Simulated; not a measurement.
# Gd3Pd3Cd2, PBE: a self-consistent calculation at fixed positions

Program: an electronic-structure code (development build), plane waves with its own PAW datasets. The cell is a crystal's, with a point defect. It was generated, and needn't be a real material.

## Input

Lengths are in Å, energies in eV and positions fractional. Keys for the starting density, mixing and convergence are left out.

```yaml
crystal:
  lattice:
    - [3.69746, 6.582619, -0.039048]
    - [-3.680302, 6.572713, -0.091029]
    - [0.02686, -0.038806, 3.955703]
  atoms:
    - { symbol: Gd, position: [0.592465, 0.407506, 0.998725] }
    - { symbol: Gd, position: [0.402385, 0.003441, 0.990195] }
    - { symbol: Gd, position: [0.001046, 0.594929, 0.990047] }
    - { symbol: Pd, position: [0.991264, 0.001366, 0.994946] }
    - { symbol: Pd, position: [0.67497, 0.659636, 0.493399] }
    - { symbol: Pd, position: [0.330258, 0.334649, 0.499277] }
    - { symbol: Cd, position: [0.25117, 0.742015, 0.506063] }
    - { symbol: Cd, position: [0.007584, 0.247344, 0.501899] }
kpoints:
  mp_grid: { grid: [3, 3, 5], shift: [0.5, 0.0, 0.0] }
magnetization:
  spin_polarized: false
scf:
  occupations: { method: fermi_dirac }
  lower_state_search: "off"
hamiltonian:
  pseudopotentials: { kind: paw }
  xc: pbe
basis:
  ecutwfc: 420
```

## Result

- Free energy: -65407.7032 eV per cell, -8175.9629 eV per atom (its zero depends on the PAW datasets)
- Energy extrapolated to zero smearing: -65406.3573 eV per cell
- Valence electrons: 148
- k-points at the start of the run: 23
- Spin: not polarised

Electrons near each atom are the smooth valence density's integral over a sphere (radii in Å: Gd 1.40, Pd 1.40, Cd 1.40). The spheres may overlap, only waves up to 11 Å⁻¹ are summed, and the values aren't ionic charges.

| Atom | Electrons |
|---|---|
| Gd 1 | 15.85 |
| Gd 2 | 15.83 |
| Gd 3 | 15.86 |
| Pd 4 | 17.28 |
| Pd 5 | 17.32 |
| Pd 6 | 17.34 |
| Cd 7 | 18.88 |
| Cd 8 | 18.90 |

Long-wave Fourier components of the smooth valence density, as its integral over the cell times exp(-iG·r), in electrons:

| h k l | d, Å | Re | Im |
|---|---|---|---|
| 1 1 0 | 6.577 | 7.11 | -16.6 |
| 1 0 0 | 6.442 | 8.81 | -18.4 |
| 0 1 0 | 6.426 | -11.7 | -0.61 |
| 0 0 1 | 3.955 | -7.07 | 2.28 |
| 2 1 0 | 3.774 | 23.9 | -4.10 |
| 1 2 0 | 3.764 | 7.65 | -8.48 |
| 1 -1 0 | 3.689 | 10.8 | -9.29 |
| 1 1 -1 | 3.419 | 4.48 | 14.4 |
| 0 1 -1 | 3.401 | 19.1 | -0.68 |
| 1 0 1 | 3.374 | 4.07 | 16.1 |
| 1 0 -1 | 3.367 | 1.41 | 14.2 |
| 1 1 1 | 3.360 | 3.85 | 14.6 |
| 0 1 1 | 3.336 | 18.3 | 0.77 |
| 2 2 0 | 3.288 | 20.0 | 3.18 |

This state isn't known to be the ground state.
